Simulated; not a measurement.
# Ta4Se8Si, r2SCAN: a self-consistent calculation at fixed positions

Program: an electronic-structure code (development build), plane waves with its own PAW datasets. The cell is a known structure type with other elements put in, at an estimated volume. It was generated, and needn't be a real material.

## Input

Lengths are in Å, energies in eV and positions fractional. Keys for the starting density, mixing and convergence are left out.

```yaml
crystal:
  lattice:
    - [0.0, 5.029649, 5.029649]
    - [5.029649, 0.0, 5.029649]
    - [5.029649, 5.029649, 0.0]
  atoms:
    - { symbol: Ta, position: [0.603, 0.603, 0.603] }
    - { symbol: Ta, position: [0.191, 0.603, 0.603] }
    - { symbol: Ta, position: [0.603, 0.603, 0.191] }
    - { symbol: Ta, position: [0.603, 0.191, 0.603] }
    - { symbol: Se, position: [0.8655, 0.8655, 0.8655] }
    - { symbol: Se, position: [0.4035, 0.8655, 0.8655] }
    - { symbol: Se, position: [0.8655, 0.8655, 0.4035] }
    - { symbol: Se, position: [0.8655, 0.4035, 0.8655] }
    - { symbol: Se, position: [0.3621, 0.3621, 0.3621] }
    - { symbol: Se, position: [0.9137, 0.3621, 0.3621] }
    - { symbol: Se, position: [0.3621, 0.3621, 0.9137] }
    - { symbol: Se, position: [0.3621, 0.9137, 0.3621] }
    - { symbol: Si, position: [0.0, 0.0, 0.0] }
kpoints:
  mp_grid: { grid: [3, 3, 3], shift: [0.0, 0.0, 0.0] }
magnetization:
  spin_polarized: false
scf:
  occupations: { method: fermi_dirac }
  lower_state_search: "off"
hamiltonian:
  pseudopotentials: { kind: paw }
  xc: r2scan
total_charge: -1
basis:
  ecutwfc: 500
```

## Result

- Free energy: -84236.8148 eV per cell, -6479.7550 eV per atom (its zero depends on the PAW datasets)
- Energy extrapolated to zero smearing: -84236.6854 eV per cell
- Valence electrons: 185
- k-points at the start of the run: 4
- Spin: not polarised

Electrons near each atom are the smooth valence density's integral over a sphere (radii in Å: Ta 1.40, Se 1.40, Si 1.40). The spheres may overlap, only waves up to 11 Å⁻¹ are summed, and the values aren't ionic charges.

| Atom | Electrons |
|---|---|
| Ta 1 | 11.58 |
| Ta 2 | 11.58 |
| Ta 3 | 11.58 |
| Ta 4 | 11.58 |
| Se 5 | 15.37 |
| Se 6 | 15.37 |
| Se 7 | 15.37 |
| Se 8 | 15.37 |
| Se 9 | 15.47 |
| Se 10 | 15.47 |
| Se 11 | 15.47 |
| Se 12 | 15.47 |
| Si 13 | 3.53 |

Long-wave Fourier components of the smooth valence density, as its integral over the cell times exp(-iG·r), in electrons:

| h k l | d, Å | Re | Im |
|---|---|---|---|
| 0 0 1 | 5.808 | -17.8 | 7.82 |
| 0 1 0 | 5.808 | -17.8 | 7.82 |
| 1 0 0 | 5.808 | -17.8 | 7.82 |
| 1 1 1 | 5.808 | -17.8 | -7.82 |
| 0 1 1 | 5.030 | -1.95 | 0.00 |
| 1 0 1 | 5.030 | -1.95 | 0.00 |
| 1 1 0 | 5.030 | -1.95 | 0.00 |
| 0 1 -1 | 3.557 | 5.75 | 0.00 |
| 1 0 -1 | 3.557 | 5.75 | 0.00 |
| 1 1 2 | 3.557 | 5.75 | 0.00 |
| 1 2 1 | 3.557 | 5.75 | 0.00 |
| 1 -1 0 | 3.557 | 5.75 | 0.00 |
| 2 1 1 | 3.557 | 5.75 | 0.00 |
| 0 1 2 | 3.033 | 7.01 | 9.89 |

This state isn't known to be the ground state.
